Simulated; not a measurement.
# H6Ta2O6, r2SCAN: a self-consistent calculation at fixed positions

Program: an electronic-structure code (development build), plane waves with its own PAW datasets. The cell is a known structure type with other elements put in, at an estimated volume. It was generated, and needn't be a real material.

## Input

Lengths are in Å, energies in eV and positions fractional. Keys for the starting density, mixing and convergence are left out.

```yaml
crystal:
  lattice:
    - [6.042109, 0.0, 0.0]
    - [-3.021055, 5.232624, 0.0]
    - [0.0, 0.0, 3.413506]
  atoms:
    - { symbol: H, position: [0.23, 0.14, 0.25] }
    - { symbol: H, position: [0.09, 0.23, 0.75] }
    - { symbol: H, position: [0.86, 0.09, 0.25] }
    - { symbol: H, position: [0.77, 0.86, 0.75] }
    - { symbol: H, position: [0.91, 0.77, 0.25] }
    - { symbol: H, position: [0.14, 0.91, 0.75] }
    - { symbol: Ta, position: [0.33333, 0.66667, 0.25] }
    - { symbol: Ta, position: [0.66666, 0.33333, 0.75] }
    - { symbol: O, position: [0.3945, 0.3101, 0.25] }
    - { symbol: O, position: [0.0844, 0.3945, 0.75] }
    - { symbol: O, position: [0.6899, 0.0844, 0.25] }
    - { symbol: O, position: [0.6055, 0.6899, 0.75] }
    - { symbol: O, position: [0.9156, 0.6055, 0.25] }
    - { symbol: O, position: [0.3101, 0.9156, 0.75] }
kpoints:
  mp_grid: { grid: [4, 4, 5], shift: [0.0, 0.0, 0.5] }
magnetization:
  spin_polarized: false
scf:
  occupations: { method: cold, width: 0.1453 }
  lower_state_search: "off"
hamiltonian:
  pseudopotentials: { kind: paw }
  xc: r2scan
basis:
  ecutwfc: 500
```

## Result

- Free energy: -23394.9977 eV per cell, -1671.0713 eV per atom (its zero depends on the PAW datasets)
- Energy extrapolated to zero smearing: -23395.0046 eV per cell
- Valence electrons: 68
- k-points at the start of the run: 12
- Spin: not polarised

Electrons near each atom are the smooth valence density's integral over a sphere (radii in Å: H 0.66, Ta 1.40, O 0.95). The spheres may overlap, only waves up to 11 Å⁻¹ are summed, and the values aren't ionic charges.

| Atom | Electrons |
|---|---|
| H 1 | 0.96 |
| H 2 | 0.96 |
| H 3 | 0.96 |
| H 4 | 0.96 |
| H 5 | 0.96 |
| H 6 | 0.96 |
| Ta 7 | 10.82 |
| Ta 8 | 10.82 |
| O 9 | 5.84 |
| O 10 | 5.84 |
| O 11 | 5.84 |
| O 12 | 5.84 |
| O 13 | 5.84 |
| O 14 | 5.84 |

Long-wave Fourier components of the smooth valence density, as its integral over the cell times exp(-iG·r), in electrons:

| h k l | d, Å | Re | Im |
|---|---|---|---|
| 1 0 0 | 5.233 | -10.5 | 0.00 |
| 1 -1 0 | 5.233 | -10.5 | 0.00 |
| 0 1 0 | 5.233 | -10.5 | 0.00 |
| 2 -1 0 | 3.021 | 2.89 | 0.00 |
| 1 1 0 | 3.021 | 2.89 | 0.00 |
| 1 -2 0 | 3.021 | 2.89 | 0.00 |
| 0 1 1 | 2.859 | 3.12 | 0.00 |
| 0 1 -1 | 2.859 | -3.12 | 0.00 |
| 1 0 1 | 2.859 | -3.12 | 0.00 |
| 1 0 -1 | 2.859 | 3.12 | 0.00 |
| 1 -1 1 | 2.859 | 3.12 | 0.00 |
| 1 -1 -1 | 2.859 | -3.12 | 0.00 |
| 2 0 0 | 2.616 | -6.07 | 0.00 |
| 2 -2 0 | 2.616 | -6.07 | 0.00 |

This state isn't known to be the ground state.
